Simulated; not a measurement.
# Fe2In4S8, PBE: a self-consistent calculation at fixed positions

Program: an electronic-structure code (development build), plane waves with its own PAW datasets. The cell is a slab in vacuum. It was generated, and needn't be a real material.

## Input

Lengths are in Å, energies in eV and positions fractional. Keys for the starting density, mixing and convergence are left out.

```yaml
crystal:
  lattice:
    - [7.447089, 0.0, 0.0]
    - [4.272257, -6.567486, 0.0]
    - [0.0, 0.0, 16.933823]
  atoms:
    - { symbol: Fe, position: [0.333775, 0.266102, 0.343695] }
    - { symbol: Fe, position: [0.352485, 0.296046, 0.067005] }
    - { symbol: In, position: [0.802776, 0.790043, 0.21444] }
    - { symbol: In, position: [0.662529, 0.63891, 0.016013] }
    - { symbol: In, position: [0.306479, 0.776219, 0.194672] }
    - { symbol: In, position: [0.797883, 0.303884, 0.207225] }
    - { symbol: S, position: [0.477595, 0.489977, 0.119694] }
    - { symbol: S, position: [0.982633, 0.959168, 0.135054] }
    - { symbol: S, position: [0.990289, 0.461876, 0.120699] }
    - { symbol: S, position: [0.152051, 0.642099, 0.295292] }
    - { symbol: S, position: [0.677413, 0.613152, 0.283889] }
    - { symbol: S, position: [0.140531, 0.079166, 0.299892] }
    - { symbol: S, position: [0.501211, 0.950997, 0.104684] }
    - { symbol: S, position: [0.676895, 0.083847, 0.292696] }
kpoints:
  mp_grid: { grid: [3, 3, 1], shift: [0.0, 0.0, 0.0] }
magnetization:
  spin_polarized: false
scf:
  occupations: { method: fermi_dirac }
  lower_state_search: "off"
hamiltonian:
  pseudopotentials: { kind: paw }
  xc: pbe
basis:
  ecutwfc: 420
```

## Result

- Free energy: -38564.8722 eV per cell, -2754.6337 eV per atom (its zero depends on the PAW datasets)
- Energy extrapolated to zero smearing: -38564.4696 eV per cell
- Valence electrons: 132
- k-points at the start of the run: 5
- Spin: not polarised

Electrons near each atom are the smooth valence density's integral over a sphere (radii in Å: Fe 1.40, In 1.40, S 1.32). The spheres may overlap, only waves up to 11 Å⁻¹ are summed, and the values aren't ionic charges.

| Atom | Electrons |
|---|---|
| Fe 1 | 15.01 |
| Fe 2 | 15.20 |
| In 3 | 11.63 |
| In 4 | 11.35 |
| In 5 | 11.73 |
| In 6 | 11.48 |
| S 7 | 5.49 |
| S 8 | 5.42 |
| S 9 | 5.23 |
| S 10 | 5.18 |
| S 11 | 5.35 |
| S 12 | 5.11 |
| S 13 | 5.29 |
| S 14 | 5.31 |

Long-wave Fourier components of the smooth valence density, as its integral over the cell times exp(-iG·r), in electrons:

| h k l | d, Å | Re | Im |
|---|---|---|---|
| 0 0 1 | 16.934 | 39.5 | -96.0 |
| 0 0 2 | 8.467 | -31.4 | -28.9 |
| 1 1 0 | 6.705 | -13.2 | 3.35 |
| 0 1 0 | 6.567 | -10.3 | -4.85 |
| 1 0 0 | 6.242 | -16.9 | -2.79 |
| 1 1 1 | 6.234 | 2.90 | -4.15 |
| 1 1 -1 | 6.234 | -7.79 | -10.4 |
| 0 1 1 | 6.123 | -13.9 | 8.84 |
| 0 1 -1 | 6.123 | -7.64 | 6.22 |
| 1 0 1 | 5.857 | -12.9 | 12.3 |
| 1 0 -1 | 5.857 | -8.02 | 2.60 |
| 0 0 3 | 5.645 | 6.64 | 0.34 |
| 1 1 2 | 5.256 | -18.6 | -10.9 |
| 1 1 -2 | 5.256 | -7.75 | 7.16 |

This state isn't known to be the ground state.
